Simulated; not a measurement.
# Hg3Sr3O6, a composed functional: a self-consistent calculation at fixed positions

Program: an electronic-structure code (development build), plane waves with its own PAW datasets. The cell is strained, with displaced atoms. It was generated, and needn't be a real material.

## Input

Lengths are in Å, energies in eV and positions fractional. Keys for the starting density, mixing and convergence are left out.

```yaml
crystal:
  lattice:
    - [3.833828, 0.003137, -0.023357]
    - [-1.914197, 3.366161, 0.010812]
    - [-0.115716, -0.004958, 19.195882]
  atoms:
    - { symbol: Hg, position: [0.396769, 0.993823, 0.681311] }
    - { symbol: Hg, position: [0.007738, 0.448794, 0.319313] }
    - { symbol: Hg, position: [0.522353, 0.611827, 0.002744] }
    - { symbol: Sr, position: [0.362434, 0.007911, 0.161491] }
    - { symbol: Sr, position: [0.070411, 0.388804, 0.843058] }
    - { symbol: Sr, position: [0.65446, 0.667357, 0.506652] }
    - { symbol: O, position: [0.679435, 0.621626, 0.095295] }
    - { symbol: O, position: [0.39718, 0.036889, 0.773752] }
    - { symbol: O, position: [0.032744, 0.399823, 0.437007] }
    - { symbol: O, position: [0.634588, 0.687295, 0.894936] }
    - { symbol: O, position: [0.978925, 0.411572, 0.231508] }
    - { symbol: O, position: [0.385131, 0.966016, 0.579821] }
kpoints:
  mp_grid: { grid: [5, 5, 1], shift: [0.5, 0.0, 0.5] }
magnetization:
  spin_polarized: false
scf:
  occupations: { method: fermi_dirac, width: 0.0483 }
  lower_state_search: "off"
hamiltonian:
  pseudopotentials: { kind: paw }
  xc: { exchange: { rpbe: 0.89, slater: 0.11 }, correlation: vwn5 }
basis:
  ecutwfc: 420
```

## Result

- Free energy: -55823.4817 eV per cell, -4651.9568 eV per atom (its zero depends on the PAW datasets)
- Energy extrapolated to zero smearing: -55823.4807 eV per cell
- Valence electrons: 126
- k-points at the start of the run: 13
- Spin: not polarised

Electrons near each atom are the smooth valence density's integral over a sphere (radii in Å: Hg 1.40, Sr 1.40, O 0.95). The spheres may overlap, only waves up to 11 Å⁻¹ are summed, and the values aren't ionic charges.

| Atom | Electrons |
|---|---|
| Hg 1 | 19.22 |
| Hg 2 | 19.25 |
| Hg 3 | 18.90 |
| Sr 4 | 8.10 |
| Sr 5 | 8.23 |
| Sr 6 | 8.08 |
| O 7 | 5.75 |
| O 8 | 5.82 |
| O 9 | 5.55 |
| O 10 | 5.66 |
| O 11 | 5.96 |
| O 12 | 5.69 |

Long-wave Fourier components of the smooth valence density, as the integral over the cell of the density times exp(-iG·r), in electrons:

| h k l | d, Å | Re | Im |
|---|---|---|---|
| 0 0 1 | 19.195 | 4.33 | 0.86 |
| 0 0 2 | 9.597 | -4.50 | -1.20 |
| 0 0 3 | 6.398 | 17.2 | 0.80 |
| 0 0 4 | 4.799 | 6.76 | -2.91 |
| 0 0 5 | 3.839 | -9.56 | -3.84 |
| 0 1 0 | 3.368 | -15.1 | 8.30 |
| 1 0 0 | 3.334 | -15.5 | -7.29 |
| 1 -1 0 | 3.329 | -18.3 | 4.73 |
| 0 1 -1 | 3.317 | -6.44 | -18.2 |
| 0 1 1 | 3.317 | -17.7 | 40.7 |
| 1 0 -1 | 3.291 | -26.1 | 35.5 |
| 1 -1 -1 | 3.286 | 15.9 | 3.57 |
| 1 0 1 | 3.279 | -6.07 | -20.0 |
| 1 -1 1 | 3.275 | 36.2 | 9.58 |

This state isn't known to be the ground state.
